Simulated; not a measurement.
# Pb2Cs2Br6, r2SCAN: a self-consistent calculation at fixed positions

Program: an electronic-structure code (development build), plane waves with its own PAW datasets. The cell is strained, with displaced atoms. It was generated, and needn't be a real material.

## Input

Lengths are in Å, energies in eV and positions fractional. Keys for the starting density, mixing and convergence are left out.

```yaml
crystal:
  lattice:
    - [5.376464, 0.004393, -5.154912]
    - [-0.063578, 5.577445, -0.06797]
    - [5.528506, -0.131548, 5.306954]
  atoms:
    - { symbol: Pb, position: [0.020858, 0.539679, 0.46349] }
    - { symbol: Pb, position: [0.491824, 0.510668, 0.002602] }
    - { symbol: Cs, position: [0.001041, 0.003304, 0.009844] }
    - { symbol: Cs, position: [0.532375, 0.014101, 0.516401] }
    - { symbol: Br, position: [0.284916, 0.465959, 0.750347] }
    - { symbol: Br, position: [0.780289, 0.518765, 0.252396] }
    - { symbol: Br, position: [0.026943, 0.973385, 0.51063] }
    - { symbol: Br, position: [0.485734, 0.979569, 0.990863] }
    - { symbol: Br, position: [0.224702, 0.457065, 0.249564] }
    - { symbol: Br, position: [0.718643, 0.515784, 0.743271] }
kpoints:
  mp_grid: { grid: [3, 3, 3], shift: [0.5, 0.0, 0.0] }
magnetization:
  spin_polarized: false
scf:
  occupations: { method: gaussian, width: 0.0398 }
  lower_state_search: "off"
hamiltonian:
  pseudopotentials: { kind: paw }
  xc: r2scan
basis:
  ecutwfc: 500
```

## Result

- Free energy: -51979.6323 eV per cell, -5197.9632 eV per atom (its zero depends on the PAW datasets)
- Energy extrapolated to zero smearing: -51979.6323 eV per cell
- Valence electrons: 88
- k-points at the start of the run: 14
- Spin: not polarised

Electrons near each atom are the smooth valence density's integral over a sphere (radii in Å: Pb 1.40, Cs 1.40, Br 1.40). The spheres may overlap, only waves up to 11 Å⁻¹ are summed, and the values aren't ionic charges.

| Atom | Electrons |
|---|---|
| Pb 1 | 12.51 |
| Pb 2 | 12.21 |
| Cs 3 | 6.68 |
| Cs 4 | 6.68 |
| Br 5 | 6.24 |
| Br 6 | 6.28 |
| Br 7 | 6.26 |
| Br 8 | 6.20 |
| Br 9 | 6.52 |
| Br 10 | 6.24 |

Long-wave Fourier components of the smooth valence density, as its integral over the cell times exp(-iG·r), in electrons:

| h k l | d, Å | Re | Im |
|---|---|---|---|
| 0 0 1 | 7.654 | 0.00 | -1.80 |
| 1 0 0 | 7.442 | -0.41 | -2.35 |
| 0 1 0 | 5.575 | -20.5 | 2.97 |
| 1 0 1 | 5.450 | -21.0 | -7.70 |
| 1 0 -1 | 5.228 | -19.9 | 6.86 |
| 0 1 -1 | 4.581 | -0.55 | -4.67 |
| 1 1 0 | 4.467 | -1.98 | 3.63 |
| 1 -1 0 | 4.457 | 3.32 | -1.02 |
| 0 1 1 | 4.435 | 0.16 | 1.41 |
| 1 -1 1 | 3.942 | 19.2 | 7.55 |
| 1 1 -1 | 3.861 | 17.6 | -9.96 |
| 1 1 1 | 3.854 | 18.5 | -1.01 |
| 0 0 2 | 3.827 | 17.8 | 1.87 |
| 1 -1 -1 | 3.768 | 18.5 | -0.48 |

This state isn't known to be the ground state.
